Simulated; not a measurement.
# Mn4Ge4Y4, r2SCAN with spin-orbit coupling: a self-consistent calculation at fixed positions

Program: an electronic-structure code (development build), plane waves with its own PAW datasets. The cell is strained, with displaced atoms. It was generated, and needn't be a real material.

## Input

Lengths are in Å, energies in eV and positions fractional. Keys for the starting density, mixing and convergence are left out.

```yaml
crystal:
  lattice:
    - [6.894651, 0.02018, -0.066901]
    - [0.011767, 3.925315, 0.018666]
    - [-0.077606, 0.037132, 7.889785]
  atoms:
    - { symbol: Mn, position: [0.160647, 0.203128, 0.055028] }
    - { symbol: Mn, position: [0.333663, 0.770993, 0.589796] }
    - { symbol: Mn, position: [0.669614, 0.260514, 0.442404] }
    - { symbol: Mn, position: [0.833124, 0.682122, 0.92525] }
    - { symbol: Ge, position: [0.290158, 0.243837, 0.383714] }
    - { symbol: Ge, position: [0.241637, 0.752885, 0.847478] }
    - { symbol: Ge, position: [0.751132, 0.274464, 0.15082] }
    - { symbol: Ge, position: [0.71397, 0.747177, 0.626681] }
    - { symbol: "Y", position: [0.024405, 0.226323, 0.666371] }
    - { symbol: "Y", position: [0.469861, 0.761576, 0.189598] }
    - { symbol: "Y", position: [0.485364, 0.233729, 0.834073] }
    - { symbol: "Y", position: [0.96895, 0.821987, 0.326479] }
kpoints:
  mp_grid: { grid: [3, 5, 3], shift: [0.0, 0.0, 0.5] }
magnetization:
  noncollinear: true
  spin_orbit: true
scf:
  occupations: { method: fermi_dirac }
hamiltonian:
  pseudopotentials: { kind: paw_fr }
  xc: r2scan
basis:
  ecutwfc: 500
```

## Result

- Free energy: -48231.2418 eV per cell, -4019.2701 eV per atom (its zero depends on the PAW datasets)
- Energy extrapolated to zero smearing: -48230.9949 eV per cell
- Valence electrons: 160
- k-points at the start of the run: 23
- Spin: spinor wavefunctions, with every site's spin moment under 0.01 μB

Electrons near each atom are the smooth valence density's integral over a sphere (radii in Å: Mn 1.40, Ge 1.40, Y 1.40). The spheres may overlap, only waves up to 11 Å⁻¹ are summed, and the values aren't ionic charges.

| Atom | Electrons |
|---|---|
| Mn 1 | 14.39 |
| Mn 2 | 14.87 |
| Mn 3 | 14.70 |
| Mn 4 | 14.33 |
| Ge 5 | 13.28 |
| Ge 6 | 13.66 |
| Ge 7 | 13.35 |
| Ge 8 | 13.32 |
| Y 9 | 9.05 |
| Y 10 | 9.05 |
| Y 11 | 9.18 |
| Y 12 | 9.05 |

Long-wave Fourier components of the smooth valence density, as the integral over the cell of the density times exp(-iG·r), in electrons:

| h k l | d, Å | Re | Im |
|---|---|---|---|
| 0 0 1 | 7.888 | -3.90 | 4.05 |
| 1 0 0 | 6.894 | -4.82 | -1.73 |
| 1 0 -1 | 5.242 | 6.92 | -2.12 |
| 1 0 1 | 5.141 | 19.9 | -1.79 |
| 0 0 2 | 3.944 | 8.32 | -0.08 |
| 0 1 0 | 3.925 | 3.31 | -1.17 |
| 0 1 1 | 3.528 | -32.8 | -2.42 |
| 0 1 -1 | 3.501 | 25.0 | 2.81 |
| 1 0 -2 | 3.453 | -6.63 | 0.55 |
| 2 0 0 | 3.447 | -38.7 | 3.34 |
| 1 1 0 | 3.420 | 2.02 | -11.5 |
| 1 -1 0 | 3.402 | 0.80 | -10.4 |
| 1 0 2 | 3.395 | 10.4 | 2.33 |
| 2 0 -1 | 3.181 | 5.57 | 2.27 |

A later search on this cell and these settings reached a state 467 meV per atom lower, so the state above isn't the ground state.
